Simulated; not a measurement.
# Zn13Fe, LDA: a self-consistent calculation at fixed positions

Program: an electronic-structure code (development build), plane waves with its own PAW datasets. The cell is a slab in vacuum. It was generated, and needn't be a real material.

## Input

Lengths are in Å, energies in eV and positions fractional. Keys for the starting density, mixing and convergence are left out.

```yaml
crystal:
  lattice:
    - [6.47095, 0.0, 0.0]
    - [1.475896, -7.379129, 0.0]
    - [0.0, 0.0, 20.54643388]
  atoms:
    - { symbol: Zn, position: [0.877336, 0.236555, 0.52306621] }
    - { symbol: Fe, position: [0.993787, 0.057416, 0.42119969] }
    - { symbol: Zn, position: [0.421897, 0.959497, 0.58630291] }
    - { symbol: Zn, position: [0.336936, 0.504209, 0.45946792] }
    - { symbol: Zn, position: [0.069761, 0.513892, 0.54837748] }
    - { symbol: Zn, position: [0.674181, 0.95647, 0.49428383] }
    - { symbol: Zn, position: [0.697081, 0.566146, 0.50845001] }
    - { symbol: Zn, position: [0.597082, 0.258347, 0.4136971] }
    - { symbol: Zn, position: [0.085661, 0.879906, 0.54395153] }
    - { symbol: Zn, position: [0.347211, 0.827308, 0.43488139] }
    - { symbol: Zn, position: [0.986622, 0.38265, 0.4207254] }
    - { symbol: Zn, position: [0.485622, 0.294478, 0.55945292] }
    - { symbol: Zn, position: [0.9544, 0.716395, 0.43382871] }
    - { symbol: Zn, position: [0.288626, 0.157517, 0.49072038] }
kpoints:
  mp_grid: { grid: [3, 3, 1], shift: [0.0, 0.0, 0.0] }
magnetization:
  spin_polarized: false
scf:
  occupations: { method: fermi_dirac }
  lower_state_search: "off"
hamiltonian:
  pseudopotentials: { kind: paw }
  xc: lda
efield:
  axis: 3
  dipole_correction: true
  amplitude: -0.089
basis:
  ecutwfc: 420
```

## Result

- Free energy: -46611.6509 eV per cell, -3329.4036 eV per atom (its zero depends on the PAW datasets)
- Energy extrapolated to zero smearing: -46611.4775 eV per cell
- Valence electrons: 172
- k-points at the start of the run: 5
- Spin: not polarised

Electrons near each atom are the smooth valence density's integral over a sphere (radii in Å: Zn 1.40, Fe 1.40). The spheres may overlap, only waves up to 11 Å⁻¹ are summed, and the values aren't ionic charges.

| Atom | Electrons |
|---|---|
| Zn 1 | 11.37 |
| Fe 2 | 15.47 |
| Zn 3 | 11.14 |
| Zn 4 | 11.40 |
| Zn 5 | 11.17 |
| Zn 6 | 11.26 |
| Zn 7 | 11.23 |
| Zn 8 | 11.11 |
| Zn 9 | 11.09 |
| Zn 10 | 11.14 |
| Zn 11 | 11.31 |
| Zn 12 | 11.26 |
| Zn 13 | 11.26 |
| Zn 14 | 11.48 |

Long-wave Fourier components of the smooth valence density, as its integral over the cell times exp(-iG·r), in electrons:

| h k l | d, Å | Re | Im |
|---|---|---|---|
| 0 0 1 | 20.546 | -159 | -13.3 |
| 0 0 2 | 10.273 | 125 | 22.4 |
| 0 1 0 | 7.379 | 9.26 | -15.1 |
| 0 1 1 | 6.945 | -10.0 | 14.9 |
| 0 1 -1 | 6.945 | -5.18 | 12.1 |
| 0 0 3 | 6.849 | -78.0 | -24.3 |
| 1 0 0 | 6.345 | 10.6 | -6.76 |
| 1 0 1 | 6.063 | -6.55 | -4.05 |
| 1 0 -1 | 6.063 | -13.0 | 15.8 |
| 0 1 2 | 5.993 | 6.29 | -11.3 |
| 0 1 -2 | 5.993 | 0.24 | -7.21 |
| 1 0 2 | 5.399 | 2.58 | 12.9 |
| 1 0 -2 | 5.399 | 12.2 | -19.5 |
| 1 1 0 | 5.359 | 3.75 | 2.35 |

This state isn't known to be the ground state.
